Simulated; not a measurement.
# Cs2YCl6Na, ωPBEh: a self-consistent calculation at fixed positions

Program: an electronic-structure code (development build), plane waves with its own PAW datasets. The cell is strained, with displaced atoms. It was generated, and needn't be a real material.

## Input

Lengths are in Å, energies in eV and positions fractional. Keys for the starting density, mixing and convergence are left out.

```yaml
crystal:
  lattice:
    - [-0.07818, 5.540997, 5.505467]
    - [5.35234, 0.13317, 5.294116]
    - [5.411729, 5.389036, 0.073781]
  atoms:
    - { symbol: Cs, position: [0.209189, 0.279415, 0.249912] }
    - { symbol: Cs, position: [0.707769, 0.776659, 0.737026] }
    - { symbol: "Y", position: [0.016636, 0.984831, 0.02572] }
    - { symbol: Cl, position: [0.772524, 0.223682, 0.225309] }
    - { symbol: Cl, position: [0.222606, 0.800555, 0.228712] }
    - { symbol: Cl, position: [0.233318, 0.758759, 0.734485] }
    - { symbol: Cl, position: [0.74888, 0.219358, 0.753698] }
    - { symbol: Cl, position: [0.289569, 0.239197, 0.769758] }
    - { symbol: Cl, position: [0.743657, 0.739141, 0.267387] }
    - { symbol: Na, position: [0.526897, 0.45735, 0.496542] }
kpoints:
  mp_grid: { grid: [2, 2, 2], shift: [0, 0, 0] }
magnetization:
  spin_polarized: false
scf:
  occupations: { method: fermi_dirac }
hamiltonian:
  pseudopotentials: { kind: paw }
  xc: wpbeh
basis:
  ecutwfc: 420
```

## Result

The hybrid ran on the mesh above. Its free energy and density were then corrected to a 3×3×3 mesh, by adding the change that a PBE run showed between the two meshes.

- Free energy: -23186.4315 eV per cell, -2318.6431 eV per atom (its zero depends on the PAW datasets)
- Valence electrons: 80
- k-points at the start of the run: 8
- Spin: not polarised

Electrons near each atom are the smooth valence density's integral over a sphere (radii in Å: Cs 1.40, Y 1.40, Cl 1.28, Na 1.40). The spheres may overlap, only waves up to 11 Å⁻¹ are summed, and the values aren't ionic charges.

| Atom | Electrons |
|---|---|
| Cs 1 | 6.67 |
| Cs 2 | 6.67 |
| Y 3 | 9.00 |
| Cl 4 | 6.33 |
| Cl 5 | 6.40 |
| Cl 6 | 6.22 |
| Cl 7 | 6.24 |
| Cl 8 | 6.26 |
| Cl 9 | 6.24 |
| Na 10 | 8.35 |

Long-wave Fourier components of the smooth valence density, as its integral over the cell times exp(-iG·r), in electrons:

| h k l | d, Å | Re | Im |
|---|---|---|---|
| 1 0 0 | 6.398 | 1.43 | 0.75 |
| 1 1 1 | 6.276 | -1.57 | -1.90 |
| 0 0 1 | 6.161 | 1.31 | -1.26 |
| 0 1 0 | 6.071 | 5.09 | -1.45 |
| 0 1 1 | 5.420 | 15.3 | 0.61 |
| 1 0 1 | 5.393 | 15.4 | -9.92 |
| 1 1 0 | 5.356 | 15.2 | 0.85 |
| 2 1 1 | 3.905 | 13.1 | 3.25 |
| 1 0 -1 | 3.859 | 13.2 | 2.57 |
| 1 -1 0 | 3.828 | 12.3 | -2.92 |
| 1 1 2 | 3.818 | 12.6 | -6.19 |
| 1 2 1 | 3.762 | 12.3 | 0.76 |
| 0 1 -1 | 3.704 | 12.9 | 0.31 |
| 2 0 1 | 3.310 | -3.34 | 0.61 |

This state isn't known to be the ground state.
